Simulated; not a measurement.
# Ir2Mg6, PBE +U: a self-consistent calculation at fixed positions

Program: an electronic-structure code (development build), plane waves with its own PAW datasets. The cell is a crystal's, with a point defect. It was generated, and needn't be a real material.

## Input

Lengths are in Å, energies in eV and positions fractional. Keys for the starting density, mixing and convergence are left out.

```yaml
crystal:
  lattice:
    - [4.72862, 0.02309, 0.041847]
    - [-2.344314, 4.079465, -0.020804]
    - [0.0757, 0.000249, 8.30888]
  atoms:
    - { symbol: Ir, position: [0.315526, 0.694164, 0.58764], spin: 1.0 }
    - { symbol: Mg, position: [0.689665, 0.334208, 0.087835] }
    - { symbol: Mg, position: [0.330278, 0.674622, 0.904494] }
    - { symbol: Mg, position: [0.668007, 0.341592, 0.430518] }
    - { symbol: Mg, position: [0.988256, 0.951891, 0.253787] }
    - { symbol: Mg, position: [0.008043, 0.010355, 0.744411] }
    - { symbol: Ir, position: [0.317129, 0.642749, 0.263374], spin: 1.0 }
    - { symbol: Mg, position: [0.648977, 0.329715, 0.751203] }
kpoints:
  mp_grid: { grid: [5, 5, 2], shift: [0.5, 0.0, 0.0] }
magnetization:
  spin_polarized: true
scf:
  occupations: { method: methfessel_paxton, width: 0.0251 }
hamiltonian:
  pseudopotentials: { kind: paw }
  xc: pbe
  hubbard:
    projectors: all-electron-ortho-atomic
    sites: [{ species: Ir, l: d, u: 1.76, j: 0.51 }]
basis:
  ecutwfc: 420
```

## Result

- Free energy: -35412.2150 eV per cell, -4426.5269 eV per atom (its zero depends on the PAW datasets)
- Energy extrapolated to zero smearing: -35412.2150 eV per cell
- Valence electrons: 94
- k-points at the start of the run: 26
- Spin: collinear
- Total spin moment of the cell: about 0.1 μB

Electrons near each atom are the smooth valence density's integral over a sphere (radii in Å: Ir 1.40, Mg 1.40). The spheres may overlap, only waves up to 11 Å⁻¹ are summed, and the values aren't ionic charges. The spin moments are the program's own, from other spheres that don't overlap.

| Atom | Electrons | Spin moment, μB |
|---|---|---|
| Ir 1 | 15.82 | 0.03 |
| Mg 2 | 8.94 | 0.00 |
| Mg 3 | 9.05 | 0.00 |
| Mg 4 | 8.95 | 0.00 |
| Mg 5 | 9.04 | 0.00 |
| Mg 6 | 8.98 | 0.00 |
| Ir 7 | 15.87 | 0.03 |
| Mg 8 | 9.14 | 0.00 |

Long-wave Fourier components of the smooth valence density, as its integral over the cell times exp(-iG·r), in electrons:

| h k l | d, Å | Re | Im |
|---|---|---|---|
| 0 0 1 | 8.308 | -8.07 | -1.71 |
| 0 0 2 | 4.154 | -19.4 | -2.96 |
| 1 0 0 | 4.111 | -9.88 | -9.27 |
| 0 1 0 | 4.091 | -12.6 | 10.2 |
| 1 -1 0 | 4.076 | -15.7 | 4.29 |
| 1 0 1 | 3.708 | 1.94 | 3.41 |
| 1 -1 1 | 3.682 | 4.57 | -2.18 |
| 0 1 -1 | 3.670 | -1.71 | -8.15 |
| 0 1 1 | 3.670 | 3.99 | -0.78 |
| 1 0 -1 | 3.662 | 1.75 | 5.90 |
| 1 -1 -1 | 3.637 | 1.21 | -0.88 |
| 1 0 2 | 2.945 | -12.1 | 2.70 |
| 1 -1 2 | 2.932 | -15.8 | 1.00 |
| 0 1 -2 | 2.915 | -11.1 | -2.13 |

This state isn't known to be the ground state.
